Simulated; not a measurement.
# Re6Ba2Pb2, r2SCAN: a self-consistent calculation at fixed positions

Program: an electronic-structure code (development build), plane waves with its own PAW datasets. The cell is a known structure type with other elements put in, at an estimated volume. It was generated, and needn't be a real material.

## Input

Lengths are in Å, energies in eV and positions fractional. Keys for the starting density, mixing and convergence are left out.

```yaml
crystal:
  lattice:
    - [0.04391456, 4.56069667, 4.58753088]
    - [0.04391456, -4.56069667, 4.58753088]
    - [4.55657678, 0.0, -4.58753088]
  atoms:
    - { symbol: Re, position: [0.7235, 0.2765, 0.0] }
    - { symbol: Re, position: [0.2765, 0.7235, 0.0] }
    - { symbol: Ba, position: [0.2532, 0.2532, 0.0042] }
    - { symbol: Ba, position: [0.7468, 0.7468, 0.9958] }
    - { symbol: Pb, position: [0.5, 0.0, 0.5] }
    - { symbol: Pb, position: [0.0, 0.5, 0.5] }
    - { symbol: Re, position: [0.1926, 0.1926, 0.4476] }
    - { symbol: Re, position: [0.8074, 0.8074, 0.5524] }
    - { symbol: Re, position: [0.285, 0.715, 0.5] }
    - { symbol: Re, position: [0.715, 0.285, 0.5] }
kpoints:
  mp_grid: { grid: [4, 4, 4], shift: [0.5, 0.5, 0.0] }
magnetization:
  spin_polarized: false
scf:
  occupations: { method: methfessel_paxton, width: 0.0343 }
  lower_state_search: "off"
hamiltonian:
  pseudopotentials: { kind: paw }
  xc: r2scan
basis:
  ecutwfc: 500
```

## Result

- Free energy: -101018.3833 eV per cell, -10101.8383 eV per atom (its zero depends on the PAW datasets)
- Energy extrapolated to zero smearing: -101018.3828 eV per cell
- Valence electrons: 138
- k-points at the start of the run: 22
- Spin: not polarised

Electrons near each atom are the smooth valence density's integral over a sphere (radii in Å: Re 1.40, Ba 1.40, Pb 1.40). The spheres may overlap, only waves up to 11 Å⁻¹ are summed, and the values aren't ionic charges.

| Atom | Electrons |
|---|---|
| Re 1 | 13.99 |
| Re 2 | 13.99 |
| Ba 3 | 7.64 |
| Ba 4 | 7.64 |
| Pb 5 | 13.93 |
| Pb 6 | 13.93 |
| Re 7 | 13.99 |
| Re 8 | 13.99 |
| Re 9 | 13.99 |
| Re 10 | 13.99 |

Long-wave Fourier components of the smooth valence density, as its integral over the cell times exp(-iG·r), in electrons:

| h k l | d, Å | Re | Im |
|---|---|---|---|
| 0 1 0 | 5.309 | -1.03 | 0.00 |
| 1 0 0 | 5.309 | -1.03 | 0.00 |
| 0 1 -1 | 5.275 | 0.60 | 0.00 |
| 1 0 -1 | 5.275 | 0.60 | 0.00 |
| 0 0 1 | 4.600 | -30.2 | 0.00 |
| 1 1 -1 | 4.588 | 29.7 | 0.00 |
| 1 -1 0 | 4.561 | -28.0 | 0.00 |
| 1 1 0 | 3.264 | -1.85 | 0.00 |
| 1 -1 1 | 3.239 | 6.31 | 0.00 |
| 1 -1 -1 | 3.239 | 6.31 | 0.00 |
| 0 2 -1 | 3.234 | -8.08 | 0.00 |
| 2 0 -1 | 3.234 | -8.08 | 0.00 |
| 1 1 -2 | 3.233 | -5.98 | 0.00 |
| 0 1 1 | 2.778 | -9.01 | 0.00 |

This state isn't known to be the ground state.
